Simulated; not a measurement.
# GaIr, PBE: a self-consistent calculation at fixed positions

Program: an electronic-structure code (development build), plane waves with its own PAW datasets. The cell is a known structure type with other elements put in, then strained and with its atoms displaced. It was generated, and needn't be a real material.

## Input

Lengths are in Å, energies in eV and positions fractional. Keys for the starting density, mixing and convergence are left out.

```yaml
crystal:
  lattice:
    - [3.04106, 0.093106, 0.004281]
    - [0.093106, 2.962143, -0.008257]
    - [0.004281, -0.008257, 3.022249]
  atoms:
    - { symbol: Ga, position: [0.040743, 0.992744, 0.971059] }
    - { symbol: Ir, position: [0.517011, 0.477597, 0.514683] }
kpoints:
  mp_grid: { grid: [6, 6, 6], shift: [0.5, 0.5, 0.0] }
magnetization:
  spin_polarized: false
scf:
  occupations: { method: gaussian, width: 0.1714 }
  lower_state_search: "off"
hamiltonian:
  pseudopotentials: { kind: paw }
  xc: pbe
basis:
  ecutwfc: 420
```

## Result

- Free energy: -15718.8957 eV per cell, -7859.4479 eV per atom (its zero depends on the PAW datasets)
- Energy extrapolated to zero smearing: -15718.8897 eV per cell
- Valence electrons: 30
- k-points at the start of the run: 108
- Spin: not polarised

Electrons near each atom are the smooth valence density's integral over a sphere (radii in Å: Ga 1.40, Ir 1.40). The spheres may overlap, only waves up to 11 Å⁻¹ are summed, and the values aren't ionic charges.

| Atom | Electrons |
|---|---|
| Ga 1 | 12.63 |
| Ir 2 | 16.25 |

Long-wave Fourier components of the smooth valence density, as its integral over the cell times exp(-iG·r), in electrons:

| h k l | d, Å | Re | Im |
|---|---|---|---|
| 1 0 0 | 3.037 | -1.20 | -1.25 |
| 0 0 1 | 3.022 | -1.06 | 2.61 |
| 0 1 0 | 2.958 | -0.74 | -0.98 |
| 1 1 0 | 2.188 | 13.9 | -1.32 |
| 1 0 1 | 2.145 | 13.6 | -1.81 |
| 1 0 -1 | 2.139 | 13.0 | -3.18 |
| 0 1 -1 | 2.120 | 13.3 | 0.47 |
| 0 1 1 | 2.108 | 13.2 | 1.93 |
| 1 -1 0 | 2.056 | 12.5 | -3.55 |
| 1 1 -1 | 1.774 | 1.38 | -2.97 |
| 1 1 1 | 1.770 | 1.84 | 0.09 |
| 1 -1 1 | 1.705 | 2.17 | 0.63 |
| 1 -1 -1 | 1.695 | 1.37 | -2.18 |
| 2 0 0 | 1.518 | 7.63 | -3.29 |

This state isn't known to be the ground state.
